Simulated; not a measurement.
# C2HgN2Se2, r2SCAN: a self-consistent calculation at fixed positions

Program: an electronic-structure code (development build), plane waves with its own PAW datasets. The cell is a known structure type with other elements put in, then strained and with its atoms displaced. It was generated, and needn't be a real material.

## Input

Lengths are in Å, energies in eV and positions fractional. Keys for the starting density, mixing and convergence are left out.

```yaml
crystal:
  lattice:
    - [0.023582, 4.194501, 0.018226]
    - [5.613729, -2.065518, 0.015634]
    - [0.583323, -0.025439, -6.662498]
  atoms:
    - { symbol: C, position: [0.232673, 0.516632, 0.775523] }
    - { symbol: C, position: [0.759839, 0.486594, 0.235417] }
    - { symbol: Hg, position: [0.007915, 0.979039, 0.009366] }
    - { symbol: "N", position: [0.37518, 0.728273, 0.816957] }
    - { symbol: "N", position: [0.680593, 0.295857, 0.174363] }
    - { symbol: Se, position: [0.122856, 0.266716, 0.674364] }
    - { symbol: Se, position: [0.885864, 0.741767, 0.29531] }
kpoints:
  mp_grid: { grid: [5, 3, 3], shift: [0.5, 0.0, 0.5] }
magnetization:
  spin_polarized: false
scf:
  occupations: { method: fermi_dirac }
  lower_state_search: "off"
hamiltonian:
  pseudopotentials: { kind: paw }
  xc: r2scan
basis:
  ecutwfc: 500
```

## Result

- Free energy: -26051.1395 eV per cell, -3721.5914 eV per atom (its zero depends on the PAW datasets)
- Energy extrapolated to zero smearing: -26051.1394 eV per cell
- Valence electrons: 70
- k-points at the start of the run: 23
- Spin: not polarised

Electrons near each atom are the smooth valence density's integral over a sphere (radii in Å: C 1.06, Hg 1.40, N 1.02, Se 1.40). The spheres may overlap, only waves up to 11 Å⁻¹ are summed, and the values aren't ionic charges.

| Atom | Electrons |
|---|---|
| C 1 | 4.75 |
| C 2 | 5.29 |
| Hg 3 | 18.63 |
| N 4 | 5.07 |
| N 5 | 5.24 |
| Se 6 | 15.62 |
| Se 7 | 16.12 |

Long-wave Fourier components of the smooth valence density, as the integral over the cell of the density times exp(-iG·r), in electrons:

| h k l | d, Å | Re | Im |
|---|---|---|---|
| 0 0 1 | 6.665 | 12.0 | -1.97 |
| 0 1 0 | 5.606 | 6.30 | 2.52 |
| 0 1 1 | 4.477 | 31.3 | 3.33 |
| 0 1 -1 | 4.125 | -1.53 | 4.99 |
| 1 0 0 | 3.944 | 29.1 | -0.36 |
| 1 -1 0 | 3.913 | 23.5 | -2.21 |
| 1 -1 -1 | 3.430 | 32.9 | -2.84 |
| 1 0 1 | 3.426 | 30.7 | -1.54 |
| 1 0 -1 | 3.363 | -19.1 | 3.90 |
| 0 0 2 | 3.332 | -12.5 | -4.74 |
| 1 -1 1 | 3.321 | -20.7 | -4.79 |
| 0 1 2 | 2.975 | -1.17 | -2.24 |
| 1 1 0 | 2.807 | 2.21 | 0.39 |
| 0 2 0 | 2.803 | -11.0 | 5.03 |

This state isn't known to be the ground state.
